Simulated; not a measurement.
# I8Pd4, PBE: a self-consistent calculation at fixed positions

Program: an electronic-structure code (development build), plane waves with its own PAW datasets. The cell is a slab in vacuum. It was generated, and needn't be a real material.

## Input

Lengths are in Å, energies in eV and positions fractional. Keys for the starting density, mixing and convergence are left out.

```yaml
crystal:
  lattice:
    - [8.958603, 0.0, 0.0]
    - [-0.195471, -7.117607, 0.0]
    - [0.0, 0.0, 22.19374032]
  atoms:
    - { symbol: I, position: [0.089992, 0.821591, 0.60124325] }
    - { symbol: I, position: [0.579692, 0.786957, 0.60440622] }
    - { symbol: I, position: [0.909523, 0.902529, 0.45810608] }
    - { symbol: I, position: [0.415602, 0.936114, 0.46678293] }
    - { symbol: I, position: [0.329553, 0.325855, 0.61700913] }
    - { symbol: I, position: [0.826365, 0.275167, 0.60124662] }
    - { symbol: I, position: [0.690622, 0.370928, 0.44967572] }
    - { symbol: I, position: [0.162797, 0.412425, 0.46915663] }
    - { symbol: Pd, position: [0.602472, 0.077392, 0.53297565] }
    - { symbol: Pd, position: [0.12872, 0.732319, 0.38299087] }
    - { symbol: Pd, position: [0.385407, 0.630675, 0.53405192] }
    - { symbol: Pd, position: [0.873494, 0.189445, 0.38346443] }
kpoints:
  mp_grid: { grid: [2, 3, 1], shift: [0.0, 0.0, 0.0] }
magnetization:
  spin_polarized: false
scf:
  occupations: { method: fermi_dirac, width: 0.047 }
  lower_state_search: "off"
hamiltonian:
  pseudopotentials: { kind: paw }
  xc: pbe
efield:
  axis: 3
  dipole_correction: true
basis:
  ecutwfc: 420
```

## Result

- Free energy: -87991.2417 eV per cell, -7332.6035 eV per atom (its zero depends on the PAW datasets)
- Energy extrapolated to zero smearing: -87991.1718 eV per cell
- Valence electrons: 208
- k-points at the start of the run: 4
- Spin: not polarised

Electrons near each atom are the smooth valence density's integral over a sphere (radii in Å: I 1.40, Pd 1.40). The spheres may overlap, only waves up to 11 Å⁻¹ are summed, and the values aren't ionic charges.

| Atom | Electrons |
|---|---|
| I 1 | 14.92 |
| I 2 | 15.06 |
| I 3 | 14.96 |
| I 4 | 15.14 |
| I 5 | 14.95 |
| I 6 | 14.96 |
| I 7 | 15.03 |
| I 8 | 14.95 |
| Pd 9 | 17.25 |
| Pd 10 | 16.90 |
| Pd 11 | 17.11 |
| Pd 12 | 17.07 |

Long-wave Fourier components of the smooth valence density, as the integral over the cell of the density times exp(-iG·r), in electrons:

| h k l | d, Å | Re | Im |
|---|---|---|---|
| 0 0 1 | 22.194 | -179 | 8.85 |
| 0 0 2 | 11.097 | 108 | -12.1 |
| 1 0 0 | 8.955 | -1.31 | -0.18 |
| 1 0 1 | 8.305 | 10.0 | -23.0 |
| 1 0 -1 | 8.305 | 1.88 | 22.5 |
| 0 0 3 | 7.398 | -27.1 | 7.37 |
| 0 1 0 | 7.118 | 11.3 | 1.00 |
| 1 0 2 | 6.969 | -23.1 | 35.7 |
| 1 0 -2 | 6.969 | -11.1 | -34.3 |
| 0 1 1 | 6.778 | -11.2 | -4.20 |
| 0 1 -1 | 6.778 | -9.60 | 1.11 |
| 0 1 2 | 5.991 | 10.8 | 5.90 |
| 0 1 -2 | 5.991 | 4.89 | -0.69 |
| 1 0 3 | 5.704 | 33.1 | -32.5 |

This state isn't known to be the ground state.
